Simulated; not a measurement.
# Sn7O16, r2SCAN: a self-consistent calculation at fixed positions

Program: an electronic-structure code (development build), plane waves with its own PAW datasets. The cell is a crystal's, with a point defect. It was generated, and needn't be a real material.

## Input

Lengths are in Å, energies in eV and positions fractional. Keys for the starting density, mixing and convergence are left out.

```yaml
crystal:
  lattice:
    - [4.77294131, 4.77294131, 0.0]
    - [-4.77294131, 4.77294131, 0.0]
    - [0.0, 0.0, 6.30028253]
  atoms:
    - { symbol: Sn, position: [0.0, 0.0, 0.5] }
    - { symbol: Sn, position: [0.5, 0.5, 0.0] }
    - { symbol: Sn, position: [0.5, 0.5, 0.5] }
    - { symbol: Sn, position: [0.5, 0.0, 0.25] }
    - { symbol: Sn, position: [0.5, 0.0, 0.75] }
    - { symbol: Sn, position: [0.0, 0.5, 0.25] }
    - { symbol: Sn, position: [0.0, 0.5, 0.75] }
    - { symbol: O, position: [0.30508782, 0.0, 0.0], spin: 0.1667 }
    - { symbol: O, position: [0.304, 0.0, 0.5] }
    - { symbol: O, position: [0.804, 0.5, 0.0] }
    - { symbol: O, position: [0.804, 0.5, 0.5] }
    - { symbol: O, position: [0.69491218, 0.0, 0.0], spin: 0.1667 }
    - { symbol: O, position: [0.696, 0.0, 0.5] }
    - { symbol: O, position: [0.196, 0.5, 0.0] }
    - { symbol: O, position: [0.196, 0.5, 0.5] }
    - { symbol: O, position: [0.5, 0.696, 0.25] }
    - { symbol: O, position: [0.5, 0.696, 0.75] }
    - { symbol: O, position: [0.0, 0.196699656, 0.250892418], spin: 0.1667 }
    - { symbol: O, position: [0.0, 0.196699656, 0.749107582], spin: 0.1667 }
    - { symbol: O, position: [0.5, 0.304, 0.25] }
    - { symbol: O, position: [0.5, 0.304, 0.75] }
    - { symbol: O, position: [0.0, 0.803300344, 0.250892418], spin: 0.1667 }
    - { symbol: O, position: [0.0, 0.803300344, 0.749107582], spin: 0.1667 }
kpoints:
  mp_grid: { grid: [3, 3, 3], shift: [0.5, 0.5, 0.5] }
magnetization:
  spin_polarized: true
scf:
  occupations: { method: fermi_dirac }
hamiltonian:
  pseudopotentials: { kind: paw }
  xc: r2scan
basis:
  ecutwfc: 500
total_charge: -3
```

## Result

- Free energy: -51333.6369 eV per cell, -2231.8973 eV per atom (its zero depends on the PAW datasets)
- Energy extrapolated to zero smearing: -51333.5655 eV per cell
- Valence electrons: 197
- k-points at the start of the run: 8
- Spin: collinear
- Total spin moment of the cell: about 0.9 μB

Electrons near each atom are the smooth valence density's integral over a sphere (radii in Å: Sn 1.40, O 0.95). The spheres may overlap, only waves up to 11 Å⁻¹ are summed, and the values aren't ionic charges. The spin moments are the program's own, from other spheres that don't overlap.

| Atom | Electrons | Spin moment, μB |
|---|---|---|
| Sn 1 | 12.76 | 0.00 |
| Sn 2 | 12.78 | 0.00 |
| Sn 3 | 12.81 | 0.00 |
| Sn 4 | 12.82 | 0.00 |
| Sn 5 | 12.82 | 0.00 |
| Sn 6 | 12.82 | 0.00 |
| Sn 7 | 12.82 | 0.00 |
| O 8 | 5.67 | 0.24 |
| O 9 | 5.85 | 0.00 |
| O 10 | 5.85 | 0.00 |
| O 11 | 5.86 | 0.01 |
| O 12 | 5.67 | 0.24 |
| O 13 | 5.85 | 0.00 |
| O 14 | 5.85 | 0.00 |
| O 15 | 5.86 | 0.01 |
| O 16 | 5.86 | 0.00 |
| O 17 | 5.86 | 0.00 |
| O 18 | 5.70 | 0.12 |
| O 19 | 5.70 | 0.12 |
| O 20 | 5.86 | 0.00 |
| O 21 | 5.86 | 0.00 |
| O 22 | 5.70 | 0.12 |
| O 23 | 5.70 | 0.12 |

Long-wave Fourier components of the smooth valence density, as its integral over the cell times exp(-iG·r), in electrons:

| h k l | d, Å | Re | Im |
|---|---|---|---|
| 0 1 0 | 6.750 | -11.9 | 0.00 |
| 1 0 0 | 6.750 | -11.6 | 0.00 |
| 0 0 1 | 6.300 | -11.8 | 0.00 |
| 1 1 0 | 4.773 | -10.7 | 0.00 |
| 1 -1 0 | 4.773 | -10.7 | 0.00 |
| 0 1 1 | 4.606 | -10.3 | 0.00 |
| 0 1 -1 | 4.606 | -10.3 | 0.00 |
| 1 0 1 | 4.606 | -10.7 | 0.00 |
| 1 0 -1 | 4.606 | -10.7 | 0.00 |
| 1 1 1 | 3.804 | -9.52 | 0.00 |
| 1 1 -1 | 3.804 | -9.52 | 0.00 |
| 1 -1 1 | 3.804 | -9.52 | 0.00 |
| 1 -1 -1 | 3.804 | -9.52 | 0.00 |
| 0 2 0 | 3.375 | 69.3 | 0.00 |

This state isn't known to be the ground state.
